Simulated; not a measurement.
# ZrCaSi2Cl7, r2SCAN: a self-consistent calculation at fixed positions

Program: an electronic-structure code (development build), plane waves with its own PAW datasets. The cell is a known structure type with other elements put in, then strained and with its atoms displaced. It was generated, and needn't be a real material.

## Input

Lengths are in Å, energies in eV and positions fractional. Keys for the starting density, mixing and convergence are left out.

```yaml
crystal:
  lattice:
    - [4.250836, 5.560909, 0.024858]
    - [4.143715, -5.476142, -0.039087]
    - [1.172735, -0.022141, -5.707737]
  atoms:
    - { symbol: Zr, position: [0.319843, 0.690515, 0.501188] }
    - { symbol: Ca, position: [0.71828, 0.286853, 0.495882] }
    - { symbol: Si, position: [0.202741, 0.19898, 0.088625] }
    - { symbol: Si, position: [0.784035, 0.79529, 0.893533] }
    - { symbol: Cl, position: [0.927829, 0.056602, 0.016678] }
    - { symbol: Cl, position: [0.358169, 0.373425, 0.818547] }
    - { symbol: Cl, position: [0.619483, 0.628684, 0.212249] }
    - { symbol: Cl, position: [0.313583, 0.041031, 0.27615] }
    - { symbol: Cl, position: [0.939461, 0.636816, 0.742263] }
    - { symbol: Cl, position: [0.135328, 0.40968, 0.2955] }
    - { symbol: Cl, position: [0.553964, 0.880284, 0.682927] }
kpoints:
  mp_grid: { grid: [3, 3, 3], shift: [0.0, 0.5, 0.5] }
magnetization:
  spin_polarized: false
scf:
  occupations: { method: fermi_dirac }
  lower_state_search: "off"
hamiltonian:
  pseudopotentials: { kind: paw }
  xc: r2scan
basis:
  ecutwfc: 500
```

## Result

- Free energy: -14880.6841 eV per cell, -1352.7895 eV per atom (its zero depends on the PAW datasets)
- Energy extrapolated to zero smearing: -14880.5657 eV per cell
- Valence electrons: 79
- k-points at the start of the run: 14
- Spin: not polarised

Electrons near each atom are the smooth valence density's integral over a sphere (radii in Å: Zr 1.40, Ca 1.40, Si 1.40, Cl 1.28). The spheres may overlap, only waves up to 11 Å⁻¹ are summed, and the values aren't ionic charges.

| Atom | Electrons |
|---|---|
| Zr 1 | 10.34 |
| Ca 2 | 8.35 |
| Si 3 | 5.37 |
| Si 4 | 4.41 |
| Cl 5 | 6.56 |
| Cl 6 | 6.52 |
| Cl 7 | 6.40 |
| Cl 8 | 6.58 |
| Cl 9 | 6.44 |
| Cl 10 | 6.44 |
| Cl 11 | 6.49 |

Long-wave Fourier components of the smooth valence density, as its integral over the cell times exp(-iG·r), in electrons:

| h k l | d, Å | Re | Im |
|---|---|---|---|
| 1 0 0 | 6.661 | -5.71 | -4.64 |
| 0 1 0 | 6.524 | -5.32 | 3.27 |
| 0 0 1 | 5.705 | -8.96 | -1.00 |
| 1 -1 0 | 5.517 | 0.72 | 8.51 |
| 1 0 1 | 4.716 | 2.67 | 2.24 |
| 0 1 1 | 4.705 | 0.33 | -5.01 |
| 1 1 0 | 4.109 | -0.48 | -2.75 |
| 1 0 -1 | 4.031 | 14.8 | 3.42 |
| 1 -1 -1 | 3.990 | 21.6 | 1.33 |
| 0 1 -1 | 3.976 | 12.8 | -2.97 |
| 1 -1 1 | 3.943 | 22.3 | -3.77 |
| 1 1 1 | 3.711 | -20.4 | 0.38 |
| 2 -1 0 | 3.385 | 6.44 | -2.49 |
| 2 0 0 | 3.331 | -7.53 | 4.75 |

This state isn't known to be the ground state.
